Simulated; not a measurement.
# LaH2, a composed functional: a self-consistent calculation at fixed positions

Program: an electronic-structure code (development build), plane waves with its own PAW datasets. The cell is a known structure type with other elements put in, at an estimated volume. It was generated, and needn't be a real material.

## Input

Lengths are in Å, energies in eV and positions fractional. Keys for the starting density, mixing and convergence are left out.

```yaml
crystal:
  lattice:
    - [0.0, 2.751439, 2.751439]
    - [2.751439, 0.0, 2.751439]
    - [2.751439, 2.751439, 0.0]
  atoms:
    - { symbol: La, position: [0.0, 0.0, 0.0] }
    - { symbol: H, position: [0.25, 0.25, 0.25] }
    - { symbol: H, position: [0.75, 0.75, 0.75] }
kpoints:
  mp_grid: { grid: [6, 6, 6], shift: [0.0, 0.0, 0.0] }
magnetization:
  spin_polarized: false
scf:
  occupations: { method: gaussian, width: 0.139 }
  lower_state_search: "off"
hamiltonian:
  pseudopotentials: { kind: paw }
  xc:
    exchange: { pbe: { weight: 1.0, kappa: 1.03, mu: 0.1402 } }
    correlation: lyp
basis:
  ecutwfc: 420
```

## Result

- Free energy: -6197.5030 eV per cell, -2065.8343 eV per atom (its zero depends on the PAW datasets)
- Energy extrapolated to zero smearing: -6197.5008 eV per cell
- Valence electrons: 13
- k-points at the start of the run: 16
- Spin: not polarised

Electrons near each atom are the smooth valence density's integral over a sphere (radii in Å: La 1.40, H 0.66). The spheres may overlap, only waves up to 11 Å⁻¹ are summed, and the values aren't ionic charges.

| Atom | Electrons |
|---|---|
| La 1 | 8.23 |
| H 2 | 0.70 |
| H 3 | 0.70 |

Long-wave Fourier components of the smooth valence density, as its integral over the cell times exp(-iG·r), in electrons:

| h k l | d, Å | Re | Im |
|---|---|---|---|
| 0 0 1 | 3.177 | 4.37 | 0.00 |
| 0 1 0 | 3.177 | 4.37 | 0.00 |
| 1 0 0 | 3.177 | 4.37 | 0.00 |
| 1 1 1 | 3.177 | 4.37 | 0.00 |
| 0 1 1 | 2.751 | 1.99 | 0.00 |
| 1 0 1 | 2.751 | 1.99 | 0.00 |
| 1 1 0 | 2.751 | 1.99 | 0.00 |
| 0 1 -1 | 1.946 | 2.26 | 0.00 |
| 1 0 -1 | 1.946 | 2.26 | 0.00 |
| 1 1 2 | 1.946 | 2.26 | 0.00 |
| 1 2 1 | 1.946 | 2.26 | 0.00 |
| 1 -1 0 | 1.946 | 2.26 | 0.00 |
| 2 1 1 | 1.946 | 2.26 | 0.00 |
| 0 1 2 | 1.659 | 0.49 | 0.00 |

This state isn't known to be the ground state.
